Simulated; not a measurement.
# Ir2Na6O8, r2SCAN: a self-consistent calculation at fixed positions

Program: an electronic-structure code (development build), plane waves with its own PAW datasets. The cell is a known structure type with other elements put in, at an estimated volume. It was generated, and needn't be a real material.

## Input

Lengths are in Å, energies in eV and positions fractional. Keys for the starting density, mixing and convergence are left out.

```yaml
crystal:
  lattice:
    - [0.0, 4.663366, 3.21942]
    - [0.0, -4.663366, 3.21942]
    - [6.438927, 0.0, -3.21942]
  atoms:
    - { symbol: Ir, position: [0.1315, 0.1315, 0.263] }
    - { symbol: Ir, position: [0.8685, 0.8685, 0.737] }
    - { symbol: Na, position: [0.614, 0.614, 0.228] }
    - { symbol: Na, position: [0.386, 0.386, 0.772] }
    - { symbol: Na, position: [0.5, 0.0, 0.0] }
    - { symbol: Na, position: [0.0, 0.5, 0.0] }
    - { symbol: Na, position: [0.75, 0.25, 0.5] }
    - { symbol: Na, position: [0.25, 0.75, 0.5] }
    - { symbol: O, position: [0.75, 0.75, 0.0] }
    - { symbol: O, position: [0.25, 0.25, 0.0] }
    - { symbol: O, position: [0.5, 0.5, 0.5] }
    - { symbol: O, position: [0.0, 0.0, 0.5] }
    - { symbol: O, position: [0.3869, 0.9157, 0.3026] }
    - { symbol: O, position: [0.6131, 0.0843, 0.6974] }
    - { symbol: O, position: [0.9157, 0.3869, 0.3026] }
    - { symbol: O, position: [0.0843, 0.6131, 0.6974] }
kpoints:
  mp_grid: { grid: [4, 4, 3], shift: [0.0, 0.0, 0.5] }
magnetization:
  spin_polarized: false
scf:
  occupations: { method: fermi_dirac }
  lower_state_search: "off"
hamiltonian:
  pseudopotentials: { kind: paw }
  xc: r2scan
basis:
  ecutwfc: 500
```

## Result

- Free energy: -37370.6671 eV per cell, -2335.6667 eV per atom (its zero depends on the PAW datasets)
- Energy extrapolated to zero smearing: -37370.4468 eV per cell
- Valence electrons: 136
- k-points at the start of the run: 17
- Spin: not polarised

Electrons near each atom are the smooth valence density's integral over a sphere (radii in Å: Ir 1.40, Na 1.40, O 0.95). The spheres may overlap, only waves up to 11 Å⁻¹ are summed, and the values aren't ionic charges.

| Atom | Electrons |
|---|---|
| Ir 1 | 15.39 |
| Ir 2 | 15.39 |
| Na 3 | 8.55 |
| Na 4 | 8.55 |
| Na 5 | 8.41 |
| Na 6 | 8.41 |
| Na 7 | 9.15 |
| Na 8 | 9.15 |
| O 9 | 5.54 |
| O 10 | 5.54 |
| O 11 | 5.56 |
| O 12 | 5.56 |
| O 13 | 5.52 |
| O 14 | 5.52 |
| O 15 | 5.52 |
| O 16 | 5.52 |

Long-wave Fourier components of the smooth valence density, as its integral over the cell times exp(-iG·r), in electrons:

| h k l | d, Å | Re | Im |
|---|---|---|---|
| 0 0 1 | 6.439 | -7.74 | 0.00 |
| 0 1 0 | 4.900 | 7.62 | 0.00 |
| 0 1 -1 | 4.900 | 7.62 | 0.00 |
| 1 0 0 | 4.900 | 7.62 | 0.00 |
| 1 0 -1 | 4.900 | 7.62 | 0.00 |
| 1 -1 0 | 4.663 | 11.0 | 0.00 |
| 1 -1 1 | 3.777 | 6.69 | 0.00 |
| 1 -1 -1 | 3.777 | 6.69 | 0.00 |
| 0 1 1 | 3.336 | -10.8 | 0.00 |
| 0 1 -2 | 3.336 | -10.8 | 0.00 |
| 1 0 1 | 3.336 | -10.8 | 0.00 |
| 1 0 -2 | 3.336 | -10.8 | 0.00 |
| 0 0 2 | 3.220 | -2.32 | 0.00 |
| 1 1 -1 | 3.219 | 6.80 | 0.00 |

This state isn't known to be the ground state.
